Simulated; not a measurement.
# Ag4I4, r2SCAN: a self-consistent calculation at fixed positions

Program: an electronic-structure code (development build), plane waves with its own PAW datasets. The cell is strained, with displaced atoms. It was generated, and needn't be a real material.

## Input

Lengths are in Å, energies in eV and positions fractional. Keys for the starting density, mixing and convergence are left out.

```yaml
crystal:
  lattice:
    - [-6.295091, -0.002646, 0.006375]
    - [-0.006375, -0.003847, 6.300163]
    - [3.147004, 6.290985, 3.143047]
  atoms:
    - { symbol: Ag, position: [0.990612, 0.032167, 0.003674] }
    - { symbol: Ag, position: [0.466104, 0.515714, 0.981744] }
    - { symbol: Ag, position: [0.740337, 0.744402, 0.495952] }
    - { symbol: Ag, position: [0.258365, 0.255708, 0.535683] }
    - { symbol: I, position: [0.903026, 0.123879, 0.25227] }
    - { symbol: I, position: [0.343224, 0.644792, 0.208177] }
    - { symbol: I, position: [0.649509, 0.859455, 0.783274] }
    - { symbol: I, position: [0.133264, 0.372251, 0.790098] }
kpoints:
  mp_grid: { grid: [3, 3, 3], shift: [0.0, 0.0, 0.5] }
magnetization:
  spin_polarized: false
scf:
  occupations: { method: methfessel_paxton, width: 0.0898 }
  lower_state_search: "off"
hamiltonian:
  pseudopotentials: { kind: paw }
  xc: r2scan
basis:
  ecutwfc: 500
```

## Result

- Free energy: -60528.6913 eV per cell, -7566.0864 eV per atom (its zero depends on the PAW datasets)
- Energy extrapolated to zero smearing: -60528.6913 eV per cell
- Valence electrons: 144
- k-points at the start of the run: 14
- Spin: not polarised

Electrons near each atom are the smooth valence density's integral over a sphere (radii in Å: Ag 1.40, I 1.40). The spheres may overlap, only waves up to 11 Å⁻¹ are summed, and the values aren't ionic charges.

| Atom | Electrons |
|---|---|
| Ag 1 | 18.34 |
| Ag 2 | 18.29 |
| Ag 3 | 17.99 |
| Ag 4 | 17.99 |
| I 5 | 15.22 |
| I 6 | 15.20 |
| I 7 | 15.19 |
| I 8 | 15.32 |

Long-wave Fourier components of the smooth valence density, as the integral over the cell of the density times exp(-iG·r), in electrons:

| h k l | d, Å | Re | Im |
|---|---|---|---|
| 0 0 1 | 6.292 | 10.7 | 4.61 |
| 0 1 0 | 5.636 | -0.87 | 0.34 |
| 1 0 -1 | 5.632 | 0.51 | -0.87 |
| 0 1 1 | 5.631 | 1.85 | -4.15 |
| 1 0 0 | 5.628 | 3.43 | -5.37 |
| 1 1 0 | 4.458 | -0.32 | -0.59 |
| 1 -1 -1 | 4.449 | -0.66 | 7.43 |
| 1 1 -1 | 3.640 | 56.4 | 47.3 |
| 1 1 1 | 3.635 | 50.9 | -46.8 |
| 1 -1 0 | 3.633 | 57.8 | 53.7 |
| 1 -1 -2 | 3.632 | 57.6 | -34.0 |
| 0 1 -1 | 3.493 | -4.78 | 4.38 |
| 1 0 -2 | 3.492 | 5.34 | -0.89 |
| 0 1 2 | 3.489 | -4.61 | -1.51 |

This state isn't known to be the ground state.
